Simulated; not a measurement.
# Ru2BaGe2, PBE: a self-consistent calculation at fixed positions

Program: an electronic-structure code (development build), plane waves with its own PAW datasets. The cell is a known structure type with other elements put in, then strained and with its atoms displaced. It was generated, and needn't be a real material.

## Input

Lengths are in Å, energies in eV and positions fractional. Keys for the starting density, mixing and convergence are left out.

```yaml
crystal:
  lattice:
    - [0.074345, 4.263931, 0.049818]
    - [4.248052, 0.074345, -0.00798]
    - [2.170537, 2.110841, -5.023131]
  atoms:
    - { symbol: Ru, position: [0.773984, 0.239912, 0.459399] }
    - { symbol: Ru, position: [0.24462, 0.739845, 0.498692] }
    - { symbol: Ba, position: [0.960104, 0.001636, 0.018551] }
    - { symbol: Ge, position: [0.339942, 0.37679, 0.271254] }
    - { symbol: Ge, position: [0.620504, 0.598686, 0.75305] }
kpoints:
  mp_grid: { grid: [5, 5, 4], shift: [0.0, 0.5, 0.0] }
magnetization:
  spin_polarized: false
scf:
  occupations: { method: fermi_dirac, width: 0.0212 }
  lower_state_search: "off"
hamiltonian:
  pseudopotentials: { kind: paw }
  xc: pbe
basis:
  ecutwfc: 420
```

## Result

- Free energy: -26297.7692 eV per cell, -5259.5538 eV per atom (its zero depends on the PAW datasets)
- Energy extrapolated to zero smearing: -26297.7675 eV per cell
- Valence electrons: 70
- k-points at the start of the run: 51
- Spin: not polarised

Electrons near each atom are the smooth valence density's integral over a sphere (radii in Å: Ru 1.40, Ba 1.40, Ge 1.40). The spheres may overlap, only waves up to 11 Å⁻¹ are summed, and the values aren't ionic charges.

| Atom | Electrons |
|---|---|
| Ru 1 | 15.41 |
| Ru 2 | 15.39 |
| Ba 3 | 7.55 |
| Ge 4 | 13.73 |
| Ge 5 | 13.28 |

Long-wave Fourier components of the smooth valence density, as its integral over the cell times exp(-iG·r), in electrons:

| h k l | d, Å | Re | Im |
|---|---|---|---|
| 0 0 1 | 5.043 | -21.0 | -4.15 |
| 1 0 0 | 3.958 | -6.70 | -0.57 |
| 0 1 1 | 3.920 | -10.9 | -1.24 |
| 0 1 0 | 3.907 | -11.7 | -1.36 |
| 1 0 1 | 3.893 | -10.3 | -0.03 |
| 1 1 1 | 3.062 | 3.39 | 0.19 |
| 1 -1 0 | 2.956 | 3.18 | 4.09 |
| 1 0 -1 | 2.670 | 13.1 | 4.53 |
| 0 1 2 | 2.641 | 21.4 | -0.40 |
| 1 1 0 | 2.633 | 19.2 | 0.66 |
| 0 1 -1 | 2.630 | 16.7 | 1.97 |
| 1 0 2 | 2.610 | 12.8 | -0.80 |
| 1 1 2 | 2.602 | 16.6 | 4.32 |
| 1 -1 -1 | 2.572 | 13.7 | -3.71 |

This state isn't known to be the ground state.
